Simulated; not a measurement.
# Ag6Pd2Se4, a composed functional: a self-consistent calculation at fixed positions

Program: an electronic-structure code (development build), plane waves with its own PAW datasets. The cell is a known structure type with other elements put in, at an estimated volume. It was generated, and needn't be a real material.

## Input

Lengths are in Å, energies in eV and positions fractional. Keys for the starting density, mixing and convergence are left out.

```yaml
crystal:
  lattice:
    - [0.0, 4.151863, 0.0]
    - [7.865242, -2.075931, 0.0]
    - [3.577705, 0.0, -7.484008]
  atoms:
    - { symbol: Ag, position: [0.68846, 0.37692, 0.55987] }
    - { symbol: Ag, position: [0.31154, 0.62308, 0.44013] }
    - { symbol: Pd, position: [0.13545, 0.2709, 0.9526] }
    - { symbol: Pd, position: [0.86455, 0.7291, 0.0474] }
    - { symbol: Ag, position: [0.59465, 0.1893, 0.35129] }
    - { symbol: Ag, position: [0.40535, 0.8107, 0.64871] }
    - { symbol: Se, position: [0.51514, 0.03028, 0.78714] }
    - { symbol: Se, position: [0.48486, 0.96972, 0.21286] }
    - { symbol: Se, position: [0.20383, 0.40766, 0.29386] }
    - { symbol: Se, position: [0.79617, 0.59234, 0.70614] }
    - { symbol: Ag, position: [0.05605, 0.1121, 0.60162] }
    - { symbol: Ag, position: [0.94395, 0.8879, 0.39838] }
kpoints:
  mp_grid: { grid: [5, 3, 3], shift: [0.5, 0.0, 0.5] }
magnetization:
  spin_polarized: false
scf:
  occupations: { method: methfessel_paxton, width: 0.0511 }
  lower_state_search: "off"
hamiltonian:
  pseudopotentials: { kind: paw }
  xc:
    exchange: { pbe: { weight: 1.0, kappa: 1.07, mu: 0.2095 } }
    correlation: pbe
basis:
  ecutwfc: 420
```

## Result

- Free energy: -81318.1906 eV per cell, -6776.5159 eV per atom (its zero depends on the PAW datasets)
- Energy extrapolated to zero smearing: -81318.1907 eV per cell
- Valence electrons: 214
- k-points at the start of the run: 23
- Spin: not polarised

Electrons near each atom are the smooth valence density's integral over a sphere (radii in Å: Ag 1.40, Pd 1.40, Se 1.40). The spheres may overlap, only waves up to 11 Å⁻¹ are summed, and the values aren't ionic charges.

| Atom | Electrons |
|---|---|
| Ag 1 | 18.28 |
| Ag 2 | 18.28 |
| Pd 3 | 16.87 |
| Pd 4 | 16.87 |
| Ag 5 | 18.29 |
| Ag 6 | 18.29 |
| Se 7 | 15.14 |
| Se 8 | 15.14 |
| Se 9 | 15.08 |
| Se 10 | 15.08 |
| Ag 11 | 18.28 |
| Ag 12 | 18.28 |

Long-wave Fourier components of the smooth valence density, as its integral over the cell times exp(-iG·r), in electrons:

| h k l | d, Å | Re | Im |
|---|---|---|---|
| 0 0 1 | 7.484 | -51.3 | 0.00 |
| 0 1 0 | 7.096 | 14.6 | 0.00 |
| 0 1 1 | 6.825 | -0.72 | 0.00 |
| 0 1 -1 | 4.305 | 6.78 | 0.00 |
| 0 1 2 | 4.124 | -0.70 | 0.00 |
| 1 0 0 | 3.985 | -7.47 | 0.00 |
| 1 -1 0 | 3.985 | -7.47 | 0.00 |
| 0 2 1 | 3.928 | 4.48 | 0.00 |
| 0 0 2 | 3.742 | 0.55 | 0.00 |
| 1 0 1 | 3.709 | 2.18 | 0.00 |
| 1 -1 -1 | 3.709 | 2.18 | 0.00 |
| 0 2 0 | 3.548 | -8.61 | 0.00 |
| 0 2 2 | 3.412 | -40.2 | 0.00 |
| 1 0 -1 | 3.353 | 20.6 | 0.00 |

This state isn't known to be the ground state.
